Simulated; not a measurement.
# Zn4Y2Si4, a composed functional: a self-consistent calculation at fixed positions

Program: an electronic-structure code (development build), plane waves with its own PAW datasets. The cell is a known structure type with other elements put in, at an estimated volume. It was generated, and needn't be a real material.

## Input

Lengths are in Å, energies in eV and positions fractional. Keys for the starting density, mixing and convergence are left out.

```yaml
crystal:
  lattice:
    - [4.127421, 0.0, 0.0]
    - [0.0, 4.127421, 0.0]
    - [0.0, 0.0, 9.852292]
  atoms:
    - { symbol: Zn, position: [0.75, 0.25, 0.0] }
    - { symbol: Zn, position: [0.25, 0.75, 0.0] }
    - { symbol: Zn, position: [0.25, 0.25, 0.626] }
    - { symbol: Zn, position: [0.75, 0.75, 0.374] }
    - { symbol: "Y", position: [0.25, 0.25, 0.252] }
    - { symbol: "Y", position: [0.75, 0.75, 0.748] }
    - { symbol: Si, position: [0.75, 0.25, 0.5] }
    - { symbol: Si, position: [0.25, 0.75, 0.5] }
    - { symbol: Si, position: [0.25, 0.25, 0.867] }
    - { symbol: Si, position: [0.75, 0.75, 0.133] }
kpoints:
  mp_grid: { grid: [3, 3, 1], shift: [0, 0, 0] }
magnetization:
  spin_polarized: false
scf:
  occupations: { method: fermi_dirac }
hamiltonian:
  pseudopotentials: { kind: paw }
  xc:
    exchange: pbe
    correlation: pbe
    exx: { coeff: 0.323, omega: 0.232 }
basis:
  ecutwfc: 420
```

## Result

The hybrid ran on the mesh above. Its free energy and density were then corrected to a 4×4×2 mesh, by adding the change that a PBE run showed between the two meshes.

- Free energy: -23527.5680 eV per cell, -2352.7568 eV per atom (its zero depends on the PAW datasets)
- Valence electrons: 86
- k-points at the start of the run: 3
- Spin: not polarised

Electrons near each atom are the smooth valence density's integral over a sphere (radii in Å: Zn 1.40, Y 1.40, Si 1.40). The spheres may overlap, only waves up to 11 Å⁻¹ are summed, and the values aren't ionic charges.

| Atom | Electrons |
|---|---|
| Zn 1 | 11.61 |
| Zn 2 | 11.61 |
| Zn 3 | 11.87 |
| Zn 4 | 11.87 |
| Y 5 | 8.85 |
| Y 6 | 8.85 |
| Si 7 | 3.51 |
| Si 8 | 3.51 |
| Si 9 | 3.61 |
| Si 10 | 3.61 |

Long-wave Fourier components of the smooth valence density, as its integral over the cell times exp(-iG·r), in electrons:

| h k l | d, Å | Re | Im |
|---|---|---|---|
| 0 0 1 | 9.852 | 4.28 | 0.00 |
| 0 0 2 | 4.926 | 9.04 | 0.00 |
| 0 1 1 | 3.807 | 3.16 | 0.00 |
| 0 1 -1 | 3.807 | -3.16 | 0.00 |
| 1 0 1 | 3.807 | 3.16 | 0.00 |
| 1 0 -1 | 3.807 | -3.16 | 0.00 |
| 0 0 3 | 3.284 | 25.9 | 0.00 |
| 0 1 2 | 3.164 | -14.6 | 0.00 |
| 0 1 -2 | 3.164 | 14.6 | 0.00 |
| 1 0 2 | 3.164 | -14.6 | 0.00 |
| 1 0 -2 | 3.164 | 14.6 | 0.00 |
| 1 1 0 | 2.918 | -9.97 | 0.00 |
| 1 -1 0 | 2.918 | 9.97 | 0.00 |
| 1 1 1 | 2.798 | 25.0 | 0.00 |

This state isn't known to be the ground state.
